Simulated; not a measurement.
# Au2F12Ca, a composed functional: a self-consistent calculation at fixed positions

Program: an electronic-structure code (development build), plane waves with its own PAW datasets. The cell is strained, with displaced atoms. It was generated, and needn't be a real material.

## Input

Lengths are in Å, energies in eV and positions fractional. Keys for the starting density, mixing and convergence are left out.

```yaml
crystal:
  lattice:
    - [5.080211, 0.021704, 0.00935]
    - [0.021704, 5.052707, -0.033611]
    - [0.015701, -0.05644, 8.584069]
  atoms:
    - { symbol: Au, position: [0.994139, 0.499118, 0.281074] }
    - { symbol: Au, position: [0.497546, 0.003329, 0.725363] }
    - { symbol: F, position: [0.255826, 0.762679, 0.280281] }
    - { symbol: F, position: [0.767599, 0.740781, 0.722577] }
    - { symbol: F, position: [0.742425, 0.24188, 0.281012] }
    - { symbol: F, position: [0.233147, 0.265683, 0.721694] }
    - { symbol: F, position: [0.001032, 0.502153, 0.058858] }
    - { symbol: F, position: [0.501864, 0.997495, 0.941769] }
    - { symbol: F, position: [0.000401, 0.505586, 0.495016] }
    - { symbol: F, position: [0.495866, 0.000318, 0.498451] }
    - { symbol: Ca, position: [0.999704, 0.010457, 0.998276] }
    - { symbol: F, position: [0.255198, 0.235439, 0.273997] }
    - { symbol: F, position: [0.2363, 0.733213, 0.720844] }
    - { symbol: F, position: [0.734201, 0.760234, 0.278112] }
    - { symbol: F, position: [0.75984, 0.262419, 0.72037] }
kpoints:
  mp_grid: { grid: [4, 4, 2], shift: [0.5, 0.5, 0.5] }
magnetization:
  spin_polarized: false
scf:
  occupations: { method: fermi_dirac, width: 0.0754 }
  lower_state_search: "off"
hamiltonian:
  pseudopotentials: { kind: paw }
  xc: { exchange: r2scan, correlation: pbe }
basis:
  ecutwfc: 500
```

## Result

- Free energy: -37850.0785 eV per cell, -2523.3386 eV per atom (its zero depends on the PAW datasets)
- Energy extrapolated to zero smearing: -37850.0785 eV per cell
- Valence electrons: 132
- k-points at the start of the run: 16
- Spin: not polarised

Electrons near each atom are the smooth valence density's integral over a sphere (radii in Å: Au 1.40, F 0.96, Ca 1.40). The spheres may overlap, only waves up to 11 Å⁻¹ are summed, and the values aren't ionic charges.

| Atom | Electrons |
|---|---|
| Au 1 | 19.21 |
| Au 2 | 18.90 |
| F 3 | 6.73 |
| F 4 | 6.72 |
| F 5 | 6.77 |
| F 6 | 6.73 |
| F 7 | 6.78 |
| F 8 | 6.81 |
| F 9 | 6.72 |
| F 10 | 6.64 |
| Ca 11 | 8.10 |
| F 12 | 6.74 |
| F 13 | 6.71 |
| F 14 | 6.75 |
| F 15 | 6.73 |

Long-wave Fourier components of the smooth valence density, as its integral over the cell times exp(-iG·r), in electrons:

| h k l | d, Å | Re | Im |
|---|---|---|---|
| 0 0 1 | 8.584 | -8.15 | -0.11 |
| 1 0 0 | 5.080 | 8.35 | 0.14 |
| 0 1 0 | 5.052 | 7.04 | -0.46 |
| 0 1 -1 | 4.379 | 7.32 | -29.8 |
| 1 0 1 | 4.379 | 6.81 | -29.4 |
| 1 0 -1 | 4.365 | 5.60 | 29.3 |
| 0 1 1 | 4.329 | 7.65 | 28.6 |
| 0 0 2 | 4.292 | -45.0 | 1.61 |
| 1 1 0 | 3.598 | -43.2 | -0.80 |
| 1 -1 0 | 3.567 | -43.1 | -0.45 |
| 1 1 -1 | 3.326 | 12.1 | -0.44 |
| 1 1 1 | 3.310 | 8.68 | -0.12 |
| 1 -1 1 | 3.308 | 11.0 | 1.06 |
| 0 1 -2 | 3.292 | 6.26 | -0.19 |

This state isn't known to be the ground state.
